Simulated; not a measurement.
# DyCl6LiRb2, PBE: a self-consistent calculation at fixed positions

Program: an electronic-structure code (development build), plane waves with its own PAW datasets. The cell is a known structure type with other elements put in, then strained and with its atoms displaced. It was generated, and needn't be a real material.

## Input

Lengths are in Å, energies in eV and positions fractional. Keys for the starting density, mixing and convergence are left out.

```yaml
crystal:
  lattice:
    - [0.04109, 7.427113, 0.150717]
    - [7.718713, 0.04109, 0.04299]
    - [3.849102, 3.626119, -5.079889]
  atoms:
    - { symbol: Dy, position: [0.025545, 0.96492, 0.986489] }
    - { symbol: Cl, position: [0.266407, 0.2357, 0.508969] }
    - { symbol: Cl, position: [0.769796, 0.760914, 0.484766] }
    - { symbol: Li, position: [0.492271, 0.501673, 0.97659] }
    - { symbol: Cl, position: [0.264791, 0.250263, 0.017095] }
    - { symbol: Cl, position: [0.268351, 0.734518, 0.962021] }
    - { symbol: Cl, position: [0.725084, 0.724466, 0.012125] }
    - { symbol: Cl, position: [0.748278, 0.251979, 0.981311] }
    - { symbol: Rb, position: [0.750972, 0.25315, 0.516707] }
    - { symbol: Rb, position: [0.268851, 0.755814, 0.507225] }
kpoints:
  mp_grid: { grid: [3, 3, 4], shift: [0.0, 0.5, 0.5] }
magnetization:
  spin_polarized: false
scf:
  occupations: { method: fermi_dirac }
  lower_state_search: "off"
hamiltonian:
  pseudopotentials: { kind: paw }
  xc: pbe
basis:
  ecutwfc: 420
```

## Result

- Free energy: -23837.6046 eV per cell, -2383.7605 eV per atom (its zero depends on the PAW datasets)
- Energy extrapolated to zero smearing: -23837.1627 eV per cell
- Valence electrons: 83
- k-points at the start of the run: 18
- Spin: not polarised

Electrons near each atom are the smooth valence density's integral over a sphere (radii in Å: Dy 1.40, Cl 1.28, Li 1.40, Rb 1.40). The spheres may overlap, only waves up to 11 Å⁻¹ are summed, and the values aren't ionic charges.

| Atom | Electrons |
|---|---|
| Dy 1 | 17.81 |
| Cl 2 | 6.25 |
| Cl 3 | 6.23 |
| Li 4 | 2.65 |
| Cl 5 | 6.20 |
| Cl 6 | 6.27 |
| Cl 7 | 6.20 |
| Cl 8 | 6.18 |
| Rb 9 | 7.43 |
| Rb 10 | 7.43 |

Long-wave Fourier components of the smooth valence density, as its integral over the cell times exp(-iG·r), in electrons:

| h k l | d, Å | Re | Im |
|---|---|---|---|
| 0 1 0 | 6.220 | 13.9 | 3.61 |
| 0 1 1 | 6.154 | 11.8 | 4.40 |
| 1 0 0 | 6.152 | 11.7 | -2.76 |
| 1 0 1 | 5.917 | 14.1 | -1.73 |
| 1 1 1 | 5.378 | 17.1 | 5.83 |
| 1 -1 0 | 5.322 | 15.8 | -6.47 |
| 0 0 1 | 5.173 | 16.7 | 3.48 |
| 0 2 1 | 3.859 | 16.4 | 3.56 |
| 1 1 0 | 3.800 | 18.1 | -0.16 |
| 1 -1 -1 | 3.750 | 16.7 | -2.05 |
| 2 0 1 | 3.711 | 17.1 | -7.24 |
| 1 -1 1 | 3.670 | 16.9 | -5.94 |
| 1 1 2 | 3.660 | 16.4 | 5.71 |
| 1 2 1 | 3.292 | 12.6 | 4.57 |

This state isn't known to be the ground state.
